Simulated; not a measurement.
# CdNSc3, LDA: a self-consistent calculation at fixed positions

Program: an electronic-structure code (development build), plane waves with its own PAW datasets. The cell is a known structure type with other elements put in, then strained and with its atoms displaced. It was generated, and needn't be a real material.

## Input

Lengths are in Å, energies in eV and positions fractional. Keys for the starting density, mixing and convergence are left out.

```yaml
crystal:
  lattice:
    - [4.327283, -0.001835, -0.010396]
    - [-0.001835, 4.482823, 0.062818]
    - [-0.010396, 0.062818, 4.510172]
  atoms:
    - { symbol: Cd, position: [0.996284, 0.986246, 0.001983] }
    - { symbol: "N", position: [0.480656, 0.476201, 0.517426] }
    - { symbol: Sc, position: [0.497479, 0.478669, 0.005722] }
    - { symbol: Sc, position: [0.995545, 0.493977, 0.500425] }
    - { symbol: Sc, position: [0.52754, 0.982475, 0.535176] }
kpoints:
  mp_grid: { grid: [4, 4, 4], shift: [0.5, 0.5, 0.0] }
magnetization:
  spin_polarized: false
scf:
  occupations: { method: methfessel_paxton, width: 0.0871 }
  lower_state_search: "off"
hamiltonian:
  pseudopotentials: { kind: paw }
  xc: lda
basis:
  ecutwfc: 420
```

## Result

- Free energy: -14764.1651 eV per cell, -2952.8330 eV per atom (its zero depends on the PAW datasets)
- Energy extrapolated to zero smearing: -14764.1660 eV per cell
- Valence electrons: 58
- k-points at the start of the run: 32
- Spin: not polarised

Electrons near each atom are the smooth valence density's integral over a sphere (radii in Å: Cd 1.40, N 1.02, Sc 1.40). The spheres may overlap, only waves up to 11 Å⁻¹ are summed, and the values aren't ionic charges.

| Atom | Electrons |
|---|---|
| Cd 1 | 18.96 |
| N 2 | 4.91 |
| Sc 3 | 9.67 |
| Sc 4 | 9.79 |
| Sc 5 | 9.69 |

Long-wave Fourier components of the smooth valence density, as its integral over the cell times exp(-iG·r), in electrons:

| h k l | d, Å | Re | Im |
|---|---|---|---|
| 0 0 1 | 4.509 | 4.28 | 1.82 |
| 0 1 0 | 4.481 | 4.08 | 0.28 |
| 1 0 0 | 4.327 | 4.20 | 1.37 |
| 0 1 1 | 3.224 | 11.1 | 1.50 |
| 0 1 -1 | 3.135 | 11.2 | -0.66 |
| 1 0 -1 | 3.129 | 10.8 | 1.11 |
| 1 0 1 | 3.115 | 10.3 | -2.30 |
| 1 -1 0 | 3.114 | 11.0 | 0.15 |
| 1 1 0 | 3.112 | 10.6 | 3.41 |
| 1 -1 -1 | 2.590 | 25.4 | -1.69 |
| 1 1 1 | 2.580 | 25.1 | 0.11 |
| 1 1 -1 | 2.542 | 25.0 | 2.54 |
| 1 -1 1 | 2.535 | 24.2 | -3.97 |
| 0 0 2 | 2.254 | 26.8 | -3.22 |

This state isn't known to be the ground state.
